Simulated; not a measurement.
# PdBr2, PBE with spin-orbit coupling: a self-consistent calculation at fixed positions

Program: an electronic-structure code (development build), plane waves with its own PAW datasets. The cell is a known structure type with other elements put in, then strained and with its atoms displaced. It was generated, and needn't be a real material.

## Input

Lengths are in Å, energies in eV and positions fractional. Keys for the starting density, mixing and convergence are left out.

```yaml
crystal:
  lattice:
    - [-0.027096, 3.470785, 0.033306]
    - [3.569531, -1.763507, 0.009677]
    - [-0.17932, 1.67761, -6.121486]
  atoms:
    - { symbol: Pd, position: [0.033252, 0.015049, 0.984878] }
    - { symbol: Br, position: [0.724717, 0.251378, 0.76535] }
    - { symbol: Br, position: [0.236459, 0.819917, 0.252199] }
kpoints:
  mp_grid: { grid: [6, 5, 3], shift: [0.5, 0.0, 0.0] }
magnetization:
  noncollinear: true
  spin_orbit: true
scf:
  occupations: { method: fermi_dirac, width: 0.1443 }
hamiltonian:
  pseudopotentials: { kind: paw_fr }
  xc: pbe
basis:
  ecutwfc: 420
```

## Result

- Free energy: -12542.3559 eV per cell, -4180.7853 eV per atom (its zero depends on the PAW datasets)
- Energy extrapolated to zero smearing: -12542.3050 eV per cell
- Valence electrons: 32
- k-points at the start of the run: 45
- Spin: spinor wavefunctions, with every site's spin moment under 0.01 μB

Electrons near each atom are the smooth valence density's integral over a sphere (radii in Å: Pd 1.40, Br 1.40). The spheres may overlap, only waves up to 11 Å⁻¹ are summed, and the values aren't ionic charges.

| Atom | Electrons |
|---|---|
| Pd 1 | 17.45 |
| Br 2 | 6.24 |
| Br 3 | 6.13 |

Long-wave Fourier components of the smooth valence density, as its integral over the cell times exp(-iG·r), in electrons:

| h k l | d, Å | Re | Im |
|---|---|---|---|
| 0 0 1 | 6.136 | 16.4 | 1.45 |
| 0 1 0 | 3.554 | 14.5 | -1.59 |
| 0 1 -1 | 3.122 | 6.00 | -1.30 |
| 0 0 2 | 3.068 | 5.78 | 2.90 |
| 1 -1 0 | 3.042 | 6.29 | -3.31 |
| 1 -1 1 | 3.039 | 10.5 | -0.59 |
| 0 1 1 | 3.030 | 16.9 | -1.49 |
| 1 0 0 | 3.027 | 11.3 | -2.47 |
| 1 0 1 | 2.981 | 5.91 | -1.73 |
| 1 0 -1 | 2.509 | 13.2 | -2.38 |
| 1 -1 -1 | 2.493 | 10.0 | -1.86 |
| 1 -1 2 | 2.487 | 13.3 | 1.58 |
| 1 0 2 | 2.432 | 9.40 | -0.18 |
| 0 1 -2 | 2.363 | 7.95 | -2.54 |

This state isn't known to be the ground state.
